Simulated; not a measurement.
# NbCsO3, PBE: a self-consistent calculation at fixed positions

Program: an electronic-structure code (development build), plane waves with its own PAW datasets. The cell is a known structure type with other elements put in, then strained and with its atoms displaced. It was generated, and needn't be a real material.

## Input

Lengths are in Å, energies in eV and positions fractional. Keys for the starting density, mixing and convergence are left out.

```yaml
crystal:
  lattice:
    - [-2.967634, -0.03434, 2.908095]
    - [-0.121998, -4.06566, -0.073828]
    - [2.965413, 0.140684, 2.905882]
  atoms:
    - { symbol: Nb, position: [0.023182, 0.988807, 0.01047] }
    - { symbol: Cs, position: [0.550646, 0.475364, 0.53046] }
    - { symbol: O, position: [0.008697, 0.49475, 0.028337] }
    - { symbol: O, position: [0.069153, 0.928216, 0.537637] }
    - { symbol: O, position: [0.577341, 0.013941, 0.962047] }
kpoints:
  mp_grid: { grid: [4, 5, 4], shift: [0.5, 0.0, 0.5] }
magnetization:
  spin_polarized: false
scf:
  occupations: { method: fermi_dirac }
  lower_state_search: "off"
hamiltonian:
  pseudopotentials: { kind: paw }
  xc: pbe
basis:
  ecutwfc: 420
```

## Result

- Free energy: -11928.5465 eV per cell, -2385.7093 eV per atom (its zero depends on the PAW datasets)
- Energy extrapolated to zero smearing: -11928.5465 eV per cell
- Valence electrons: 40
- k-points at the start of the run: 40
- Spin: not polarised

Electrons near each atom are the smooth valence density's integral over a sphere (radii in Å: Nb 1.40, Cs 1.40, O 0.95). The spheres may overlap, only waves up to 11 Å⁻¹ are summed, and the values aren't ionic charges.

| Atom | Electrons |
|---|---|
| Nb 1 | 11.77 |
| Cs 2 | 6.86 |
| O 3 | 5.72 |
| O 4 | 5.69 |
| O 5 | 5.74 |

Long-wave Fourier components of the smooth valence density, as the integral over the cell of the density times exp(-iG·r), in electrons:

| h k l | d, Å | Re | Im |
|---|---|---|---|
| 1 0 0 | 4.154 | 9.25 | 0.30 |
| 0 0 1 | 4.144 | 8.89 | 1.95 |
| 0 1 0 | 4.058 | 8.36 | 1.50 |
| 0 1 -1 | 3.003 | 5.73 | -3.37 |
| 1 0 -1 | 2.963 | 6.11 | 3.50 |
| 1 1 0 | 2.926 | 5.52 | 1.70 |
| 1 0 1 | 2.905 | 5.30 | 0.20 |
| 1 -1 0 | 2.880 | 3.01 | -3.86 |
| 0 1 1 | 2.806 | 4.51 | 0.35 |
| 1 1 -1 | 2.464 | -6.77 | 1.16 |
| 1 -1 1 | 2.404 | -5.41 | 4.66 |
| 1 -1 -1 | 2.328 | -6.07 | 3.73 |
| 1 1 1 | 2.323 | -7.09 | 2.59 |
| 2 0 0 | 2.077 | 11.5 | -7.08 |

This state isn't known to be the ground state.
